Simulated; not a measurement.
# Rb3Cl6Sc, LDA: a self-consistent calculation at fixed positions

Program: an electronic-structure code (development build), plane waves with its own PAW datasets. The cell matches entry 7700433 of the Crystallography Open Database, at 1.016 times its volume per atom.

## Input

Lengths are in Å, energies in eV and positions fractional. Keys for the starting density, mixing and convergence are left out.

```yaml
crystal:
  lattice:
    - [0.0, 5.371968, 5.371968]
    - [5.371968, 0.0, 5.371968]
    - [5.371968, 5.371968, 0.0]
  atoms:
    - { symbol: Rb, position: [0.25, 0.25, 0.25] }
    - { symbol: Rb, position: [0.75, 0.75, 0.75] }
    - { symbol: Rb, position: [0.5, 0.5, 0.5] }
    - { symbol: Cl, position: [0.2299, 0.7701, 0.7701] }
    - { symbol: Cl, position: [0.7701, 0.2299, 0.7701] }
    - { symbol: Cl, position: [0.7701, 0.2299, 0.2299] }
    - { symbol: Cl, position: [0.2299, 0.7701, 0.2299] }
    - { symbol: Cl, position: [0.7701, 0.7701, 0.2299] }
    - { symbol: Cl, position: [0.2299, 0.2299, 0.7701] }
    - { symbol: Sc, position: [0.0, 0.0, 0.0] }
kpoints:
  mp_grid: { grid: [3, 3, 3], shift: [0.0, 0.0, 0.0] }
magnetization:
  spin_polarized: false
scf:
  occupations: { method: gaussian, width: 0.0168 }
  lower_state_search: "off"
hamiltonian:
  pseudopotentials: { kind: paw }
  xc: lda
basis:
  ecutwfc: 420
```

## Result

- Free energy: -17885.8475 eV per cell, -1788.5847 eV per atom (its zero depends on the PAW datasets)
- Energy extrapolated to zero smearing: -17885.8475 eV per cell
- Valence electrons: 80
- k-points at the start of the run: 4
- Spin: not polarised

Electrons near each atom are the smooth valence density's integral over a sphere (radii in Å: Rb 1.40, Cl 1.28, Sc 1.40). The spheres may overlap, only waves up to 11 Å⁻¹ are summed, and the values aren't ionic charges.

| Atom | Electrons |
|---|---|
| Rb 1 | 7.40 |
| Rb 2 | 7.40 |
| Rb 3 | 7.56 |
| Cl 4 | 6.22 |
| Cl 5 | 6.22 |
| Cl 6 | 6.22 |
| Cl 7 | 6.22 |
| Cl 8 | 6.22 |
| Cl 9 | 6.22 |
| Sc 10 | 9.66 |

Long-wave Fourier components of the smooth valence density, as its integral over the cell times exp(-iG·r), in electrons:

| h k l | d, Å | Re | Im |
|---|---|---|---|
| 0 0 1 | 6.203 | 6.57 | 0.00 |
| 0 1 0 | 6.203 | 6.57 | 0.00 |
| 1 0 0 | 6.203 | 6.57 | 0.00 |
| 1 1 1 | 6.203 | 6.57 | 0.00 |
| 0 1 1 | 5.372 | 14.0 | 0.00 |
| 1 0 1 | 5.372 | 14.0 | 0.00 |
| 1 1 0 | 5.372 | 14.0 | 0.00 |
| 0 1 -1 | 3.799 | 14.7 | 0.00 |
| 1 0 -1 | 3.799 | 14.7 | 0.00 |
| 1 1 2 | 3.799 | 14.7 | 0.00 |
| 1 -1 0 | 3.799 | 14.7 | 0.00 |
| 1 2 1 | 3.799 | 14.7 | 0.00 |
| 2 1 1 | 3.799 | 14.7 | 0.00 |
| 0 1 2 | 3.239 | 1.08 | 0.00 |

This state isn't known to be the ground state.
